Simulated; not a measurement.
# Pd3Gd, a composed functional: a self-consistent calculation at fixed positions

Program: an electronic-structure code (development build), plane waves with its own PAW datasets. The cell is a crystal's, with a point defect. It was generated, and needn't be a real material.

## Input

Lengths are in Å, energies in eV and positions fractional. Keys for the starting density, mixing and convergence are left out.

```yaml
crystal:
  lattice:
    - [4.105525, 0.000193, -0.001004]
    - [0.000193, 4.115158, -0.001412]
    - [-0.001004, -0.001412, 4.112279]
  atoms:
    - { symbol: Pd, position: [0.961047, 0.499088, 0.523012] }
    - { symbol: Pd, position: [0.505306, 0.953019, 0.533128] }
    - { symbol: Gd, position: [0.498939, 0.563171, 0.008272] }
    - { symbol: Pd, position: [0.021653, 0.026252, 0.98827] }
kpoints:
  mp_grid: { grid: [5, 5, 5], shift: [0.5, 0.5, 0.5] }
magnetization:
  spin_polarized: false
scf:
  occupations: { method: fermi_dirac, width: 0.1168 }
  lower_state_search: "off"
hamiltonian:
  pseudopotentials: { kind: paw }
  xc:
    exchange: { pbe: { weight: 1.0, kappa: 0.675, mu: 0.2384 } }
    correlation: pbesol
basis:
  ecutwfc: 420
```

## Result

- Free energy: -30334.7671 eV per cell, -7583.6918 eV per atom (its zero depends on the PAW datasets)
- Energy extrapolated to zero smearing: -30334.2404 eV per cell
- Valence electrons: 72
- k-points at the start of the run: 63
- Spin: not polarised

Electrons near each atom are the smooth valence density's integral over a sphere (radii in Å: Pd 1.40, Gd 1.40). The spheres may overlap, only waves up to 11 Å⁻¹ are summed, and the values aren't ionic charges.

| Atom | Electrons |
|---|---|
| Pd 1 | 17.37 |
| Pd 2 | 17.44 |
| Gd 3 | 16.15 |
| Pd 4 | 17.36 |

Long-wave Fourier components of the smooth valence density, as its integral over the cell times exp(-iG·r), in electrons:

| h k l | d, Å | Re | Im |
|---|---|---|---|
| 0 1 0 | 4.115 | 1.26 | 6.83 |
| 0 0 1 | 4.112 | -0.66 | 5.34 |
| 1 0 0 | 4.106 | 0.53 | 1.90 |
| 0 1 -1 | 2.910 | 2.72 | -3.00 |
| 0 1 1 | 2.908 | 2.03 | 0.84 |
| 1 1 0 | 2.907 | -1.64 | -13.1 |
| 1 -1 0 | 2.906 | -1.01 | 5.34 |
| 1 0 -1 | 2.906 | 1.58 | -5.31 |
| 1 0 1 | 2.905 | 0.84 | -4.13 |
| 1 1 -1 | 2.374 | 33.3 | 1.66 |
| 1 -1 1 | 2.374 | 34.2 | -0.09 |
| 1 -1 -1 | 2.373 | 34.5 | 5.59 |
| 1 1 1 | 2.373 | 35.0 | -4.15 |
| 0 2 0 | 2.058 | 26.2 | -2.97 |

This state isn't known to be the ground state.
